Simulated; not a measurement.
# O3Ag4K4, PBE: a self-consistent calculation at fixed positions

Program: an electronic-structure code (development build), plane waves with its own PAW datasets. The cell is a crystal's, with a point defect. It was generated, and needn't be a real material.

## Input

Lengths are in Å, energies in eV and positions fractional. Keys for the starting density, mixing and convergence are left out.

```yaml
crystal:
  lattice:
    - [-0.014643, -0.014876, 5.427146]
    - [4.924197, -4.957555, 2.713785]
    - [5.006146, 5.024861, -2.740387]
  atoms:
    - { symbol: O, position: [0.260523, 0.205119, 0.207693] }
    - { symbol: O, position: [0.547143, 0.206222, 0.791783] }
    - { symbol: O, position: [0.955457, 0.784684, 0.203928] }
    - { symbol: Ag, position: [0.394745, 0.211867, 0.494835] }
    - { symbol: Ag, position: [0.403108, 0.492781, 0.811025] }
    - { symbol: Ag, position: [0.11144, 0.796159, 0.515179] }
    - { symbol: Ag, position: [0.102604, 0.504535, 0.212427] }
    - { symbol: K, position: [0.743949, 0.175859, 0.173015] }
    - { symbol: K, position: [0.083334, 0.180969, 0.818961] }
    - { symbol: K, position: [0.750881, 0.813065, 0.818228] }
    - { symbol: K, position: [0.423024, 0.834243, 0.171829] }
kpoints:
  mp_grid: { grid: [4, 3, 3], shift: [0.0, 0.5, 0.0] }
magnetization:
  spin_polarized: true
scf:
  occupations: { method: fermi_dirac }
hamiltonian:
  pseudopotentials: { kind: paw }
  xc: pbe
total_charge: -1
basis:
  ecutwfc: 420
```

## Result

- Free energy: -38207.1044 eV per cell, -3473.3731 eV per atom (its zero depends on the PAW datasets)
- Energy extrapolated to zero smearing: -38207.0451 eV per cell
- Valence electrons: 131
- k-points at the start of the run: 19
- Spin: collinear, with every site's spin moment under 0.01 μB

Electrons near each atom are the smooth valence density's integral over a sphere (radii in Å: O 0.95, Ag 1.40, K 1.40). The spheres may overlap, only waves up to 11 Å⁻¹ are summed, and the values aren't ionic charges.

| Atom | Electrons |
|---|---|
| O 1 | 5.62 |
| O 2 | 5.62 |
| O 3 | 5.62 |
| Ag 4 | 18.21 |
| Ag 5 | 18.16 |
| Ag 6 | 18.02 |
| Ag 7 | 18.30 |
| K 8 | 7.90 |
| K 9 | 7.89 |
| K 10 | 7.88 |
| K 11 | 7.90 |

Long-wave Fourier components of the smooth valence density, as its integral over the cell times exp(-iG·r), in electrons:

| h k l | d, Å | Re | Im |
|---|---|---|---|
| 0 0 1 | 7.082 | -5.72 | -4.76 |
| 0 1 0 | 6.987 | -7.59 | -6.01 |
| 0 1 -1 | 4.983 | -15.7 | -0.27 |
| 0 1 1 | 4.965 | -7.92 | -2.21 |
| 1 1 -1 | 4.777 | -0.28 | -33.4 |
| 1 0 -1 | 4.773 | 3.35 | 38.7 |
| 1 0 0 | 4.755 | -1.41 | -34.2 |
| 1 1 0 | 4.752 | -5.58 | 40.5 |
| 0 0 2 | 3.541 | -21.5 | -2.12 |
| 0 2 0 | 3.494 | -23.0 | -1.52 |
| 1 1 -2 | 3.466 | 8.73 | -5.38 |
| 1 0 -2 | 3.462 | -0.46 | 6.50 |
| 1 0 1 | 3.442 | -6.38 | -4.97 |
| 1 1 1 | 3.437 | -1.08 | 6.52 |

This state isn't known to be the ground state.
